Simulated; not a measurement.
# Ni8B2Nd2, r2SCAN: a self-consistent calculation at fixed positions

Program: an electronic-structure code (development build), plane waves with its own PAW datasets. The cell is strained, with displaced atoms. It was generated, and needn't be a real material.

## Input

Lengths are in Å, energies in eV and positions fractional. Keys for the starting density, mixing and convergence are left out.

```yaml
crystal:
  lattice:
    - [4.961125, -0.004158, 0.04316]
    - [-2.484163, 4.438308, -0.037132]
    - [0.059404, -0.024717, 7.089316]
  atoms:
    - { symbol: Ni, position: [0.272451, 0.647371, 0.976571] }
    - { symbol: Ni, position: [0.693526, 0.374317, 0.955738] }
    - { symbol: B, position: [0.303481, 0.656606, 0.509923] }
    - { symbol: B, position: [0.590413, 0.247982, 0.529845] }
    - { symbol: Nd, position: [0.946179, 0.988667, 0.492665] }
    - { symbol: Nd, position: [0.946936, 0.94313, 0.016577] }
    - { symbol: Ni, position: [0.55148, 0.022129, 0.2806] }
    - { symbol: Ni, position: [0.514048, 0.500527, 0.272822] }
    - { symbol: Ni, position: [0.044137, 0.608159, 0.282954] }
    - { symbol: Ni, position: [0.963515, 0.480036, 0.733588] }
    - { symbol: Ni, position: [0.540375, 0.516777, 0.70765] }
    - { symbol: Ni, position: [0.515636, 0.997726, 0.693347] }
kpoints:
  mp_grid: { grid: [4, 4, 3], shift: [0.5, 0.0, 0.0] }
magnetization:
  spin_polarized: false
scf:
  occupations: { method: fermi_dirac, width: 0.0161 }
  lower_state_search: standard
hamiltonian:
  pseudopotentials: { kind: paw }
  xc: r2scan
basis:
  ecutwfc: 500
```

## Result

- Free energy: -61759.8514 eV per cell, -5146.6543 eV per atom (its zero depends on the PAW datasets)
- Energy extrapolated to zero smearing: -61759.8350 eV per cell
- Valence electrons: 178
- k-points at the start of the run: 24
- Spin: not polarised

Electrons near each atom are the smooth valence density's integral over a sphere (radii in Å: Ni 1.38, B 1.15, Nd 1.40). The spheres may overlap, only waves up to 11 Å⁻¹ are summed, and the values aren't ionic charges.

| Atom | Electrons |
|---|---|
| Ni 1 | 17.84 |
| Ni 2 | 18.32 |
| B 3 | 2.88 |
| B 4 | 3.54 |
| Nd 5 | 11.81 |
| Nd 6 | 11.64 |
| Ni 7 | 17.93 |
| Ni 8 | 17.78 |
| Ni 9 | 17.94 |
| Ni 10 | 18.62 |
| Ni 11 | 18.32 |
| Ni 12 | 18.61 |

Long-wave Fourier components of the smooth valence density, as the integral over the cell of the density times exp(-iG·r), in electrons:

| h k l | d, Å | Re | Im |
|---|---|---|---|
| 0 0 1 | 7.088 | 6.65 | 5.10 |
| 0 1 0 | 4.436 | -31.1 | 12.8 |
| 1 -1 0 | 4.333 | -31.4 | -7.70 |
| 1 0 0 | 4.327 | -23.2 | 15.7 |
| 0 1 -1 | 3.772 | -25.9 | 11.4 |
| 0 1 1 | 3.749 | -7.59 | -6.54 |
| 1 -1 1 | 3.727 | -7.60 | -9.99 |
| 1 0 1 | 3.712 | -3.37 | -4.66 |
| 1 0 -1 | 3.675 | 12.1 | -0.51 |
| 1 -1 -1 | 3.667 | -8.08 | 2.15 |
| 0 0 2 | 3.544 | -33.6 | 5.73 |
| 0 1 -2 | 2.779 | 19.4 | 8.76 |
| 1 -1 2 | 2.768 | 22.6 | -1.71 |
| 0 1 2 | 2.760 | 18.8 | -11.1 |

This state isn't known to be the ground state. Spin polarisation was switched off, and a magnetic state may lie much lower.
